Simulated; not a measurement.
# Se4Sb2Be2, PBE: a self-consistent calculation at fixed positions

Program: an electronic-structure code (development build), plane waves with its own PAW datasets. The cell is a known structure type with other elements put in, at an estimated volume. It was generated, and needn't be a real material.

## Input

Lengths are in Å, energies in eV and positions fractional. Keys for the starting density, mixing and convergence are left out.

```yaml
crystal:
  lattice:
    - [3.850036, 0.0, 0.0]
    - [0.0, 4.144776, 0.0]
    - [0.0, 0.0, 11.052736]
  atoms:
    - { symbol: Se, position: [0.0, 0.5, 0.272] }
    - { symbol: Se, position: [0.5, 0.5, 0.772] }
    - { symbol: Se, position: [0.0, 0.5, 0.728] }
    - { symbol: Se, position: [0.5, 0.5, 0.228] }
    - { symbol: Sb, position: [0.0, 0.0, 0.0] }
    - { symbol: Sb, position: [0.5, 0.0, 0.5] }
    - { symbol: Be, position: [0.5, 0.5, 0.0] }
    - { symbol: Be, position: [0.0, 0.5, 0.5] }
kpoints:
  mp_grid: { grid: [5, 4, 2], shift: [0.0, 0.0, 0.5] }
magnetization:
  spin_polarized: false
scf:
  occupations: { method: fermi_dirac, width: 0.0969 }
  lower_state_search: "off"
hamiltonian:
  pseudopotentials: { kind: paw }
  xc: pbe
basis:
  ecutwfc: 420
```

## Result

- Free energy: -35018.5281 eV per cell, -4377.3160 eV per atom (its zero depends on the PAW datasets)
- Energy extrapolated to zero smearing: -35018.4078 eV per cell
- Valence electrons: 98
- k-points at the start of the run: 9
- Spin: not polarised

Electrons near each atom are the smooth valence density's integral over a sphere (radii in Å: Se 1.40, Sb 1.40, Be 1.31). The spheres may overlap, only waves up to 11 Å⁻¹ are summed, and the values aren't ionic charges.

| Atom | Electrons |
|---|---|
| Se 1 | 16.02 |
| Se 2 | 16.02 |
| Se 3 | 16.02 |
| Se 4 | 16.02 |
| Sb 5 | 12.99 |
| Sb 6 | 12.99 |
| Be 7 | 1.46 |
| Be 8 | 1.46 |

Long-wave Fourier components of the smooth valence density, as its integral over the cell times exp(-iG·r), in electrons:

| h k l | d, Å | Re | Im |
|---|---|---|---|
| 0 0 2 | 5.526 | -26.2 | 0.00 |
| 0 1 0 | 4.145 | -30.8 | 0.00 |
| 1 0 1 | 3.636 | 12.2 | 0.00 |
| 1 0 -1 | 3.636 | 12.2 | 0.00 |
| 0 1 2 | 3.316 | 62.1 | 0.00 |
| 0 1 -2 | 3.316 | 62.1 | 0.00 |
| 0 0 4 | 2.763 | 51.9 | 0.00 |
| 1 1 1 | 2.733 | 22.5 | 0.00 |
| 1 1 -1 | 2.733 | 22.5 | 0.00 |
| 1 -1 1 | 2.733 | 22.5 | 0.00 |
| 1 -1 -1 | 2.733 | 22.5 | 0.00 |
| 1 0 3 | 2.662 | 31.6 | 0.00 |
| 1 0 -3 | 2.662 | 31.6 | 0.00 |
| 0 1 4 | 2.299 | -16.7 | 0.00 |

This state isn't known to be the ground state.
